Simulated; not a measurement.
# F6NaIPr2, RPBE: a self-consistent calculation at fixed positions

Program: an electronic-structure code (development build), plane waves with its own PAW datasets. The cell is a known structure type with other elements put in, at an estimated volume. It was generated, and needn't be a real material.

## Input

Lengths are in Å, energies in eV and positions fractional. Keys for the starting density, mixing and convergence are left out.

```yaml
crystal:
  lattice:
    - [0.0, 4.429196, 4.429196]
    - [4.429196, 0.0, 4.429196]
    - [4.429196, 4.429196, 0.0]
  atoms:
    - { symbol: F, position: [0.76, 0.24, 0.24] }
    - { symbol: F, position: [0.24, 0.76, 0.24] }
    - { symbol: F, position: [0.24, 0.76, 0.76] }
    - { symbol: F, position: [0.76, 0.24, 0.76] }
    - { symbol: F, position: [0.24, 0.24, 0.76] }
    - { symbol: F, position: [0.76, 0.76, 0.24] }
    - { symbol: Na, position: [0.5, 0.5, 0.5] }
    - { symbol: I, position: [0.0, 0.0, 0.0] }
    - { symbol: Pr, position: [0.25, 0.25, 0.25] }
    - { symbol: Pr, position: [0.75, 0.75, 0.75] }
kpoints:
  mp_grid: { grid: [4, 4, 4], shift: [0.0, 0.0, 0.0] }
magnetization:
  spin_polarized: false
scf:
  occupations: { method: fermi_dirac }
  lower_state_search: "off"
hamiltonian:
  pseudopotentials: { kind: paw }
  xc: rpbe
basis:
  ecutwfc: 420
```

## Result

- Free energy: -27758.8514 eV per cell, -2775.8851 eV per atom (its zero depends on the PAW datasets)
- Energy extrapolated to zero smearing: -27758.1680 eV per cell
- Valence electrons: 94
- k-points at the start of the run: 8
- Spin: not polarised

Electrons near each atom are the smooth valence density's integral over a sphere (radii in Å: F 0.96, Na 1.40, I 1.40, Pr 1.40). The spheres may overlap, only waves up to 11 Å⁻¹ are summed, and the values aren't ionic charges.

| Atom | Electrons |
|---|---|
| F 1 | 6.71 |
| F 2 | 6.71 |
| F 3 | 6.71 |
| F 4 | 6.71 |
| F 5 | 6.71 |
| F 6 | 6.71 |
| Na 7 | 8.49 |
| I 8 | 15.40 |
| Pr 9 | 10.38 |
| Pr 10 | 10.38 |

Long-wave Fourier components of the smooth valence density, as its integral over the cell times exp(-iG·r), in electrons:

| h k l | d, Å | Re | Im |
|---|---|---|---|
| 0 0 1 | 5.114 | 8.32 | 0.00 |
| 0 1 0 | 5.114 | 8.32 | 0.00 |
| 1 0 0 | 5.114 | 8.32 | 0.00 |
| 1 1 1 | 5.114 | 8.32 | 0.00 |
| 0 1 1 | 4.429 | 16.5 | 0.00 |
| 1 0 1 | 4.429 | 16.5 | 0.00 |
| 1 1 0 | 4.429 | 16.5 | 0.00 |
| 0 1 -1 | 3.132 | 18.3 | 0.00 |
| 1 0 -1 | 3.132 | 18.3 | 0.00 |
| 1 1 2 | 3.132 | 18.3 | 0.00 |
| 1 2 1 | 3.132 | 18.3 | 0.00 |
| 1 -1 0 | 3.132 | 18.3 | 0.00 |
| 2 1 1 | 3.132 | 18.3 | 0.00 |
| 0 1 2 | 2.671 | 2.04 | 0.00 |

This state isn't known to be the ground state.
